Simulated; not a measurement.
# MnO, r2SCAN: a self-consistent calculation at fixed positions

Program: an electronic-structure code (development build), plane waves with its own PAW datasets. The cell is a known structure type with other elements put in, then strained and with its atoms displaced. It was generated, and needn't be a real material.

## Input

Lengths are in Å, energies in eV and positions fractional. Keys for the starting density, mixing and convergence are left out.

```yaml
crystal:
  lattice:
    - [0.001122, 2.035846, 2.044553]
    - [2.042325, -0.003731, 2.049406]
    - [2.04404, 2.042415, -0.005447]
  atoms:
    - { symbol: Mn, position: [0.02289, 0.902922, 0.036334] }
    - { symbol: O, position: [0.482363, 0.515751, 0.583831] }
kpoints:
  mp_grid: { grid: [8, 7, 7], shift: [0.0, 0.5, 0.5] }
magnetization:
  spin_polarized: false
scf:
  occupations: { method: fermi_dirac }
  lower_state_search: "off"
hamiltonian:
  pseudopotentials: { kind: paw }
  xc: r2scan
basis:
  ecutwfc: 500
```

## Result

- Free energy: -4470.7562 eV per cell, -2235.3781 eV per atom (its zero depends on the PAW datasets)
- Energy extrapolated to zero smearing: -4470.6956 eV per cell
- Valence electrons: 21
- k-points at the start of the run: 197
- Spin: not polarised

Electrons near each atom are the smooth valence density's integral over a sphere (radii in Å: Mn 1.40, O 0.95). The spheres may overlap, only waves up to 11 Å⁻¹ are summed, and the values aren't ionic charges.

| Atom | Electrons |
|---|---|
| Mn 1 | 15.63 |
| O 2 | 5.90 |

Long-wave Fourier components of the smooth valence density, as its integral over the cell times exp(-iG·r), in electrons:

| h k l | d, Å | Re | Im |
|---|---|---|---|
| 0 0 1 | 2.366 | 5.47 | -0.14 |
| 0 1 0 | 2.363 | 3.55 | 5.48 |
| 1 1 1 | 2.358 | 5.36 | 3.95 |
| 1 0 0 | 2.356 | 5.11 | -1.69 |
| 1 1 0 | 2.050 | 10.0 | 3.52 |
| 0 1 1 | 2.043 | 9.70 | 1.06 |
| 1 0 1 | 2.041 | 10.0 | -4.06 |
| 0 1 -1 | 1.450 | 4.88 | 4.41 |
| 1 0 -1 | 1.447 | 6.31 | 1.43 |
| 1 2 1 | 1.447 | 4.64 | 2.73 |
| 1 1 2 | 1.445 | 5.78 | -1.41 |
| 1 -1 0 | 1.443 | 5.23 | -3.01 |
| 2 1 1 | 1.443 | 6.46 | -0.20 |
| 1 1 -1 | 1.237 | 1.90 | 1.72 |

This state isn't known to be the ground state.
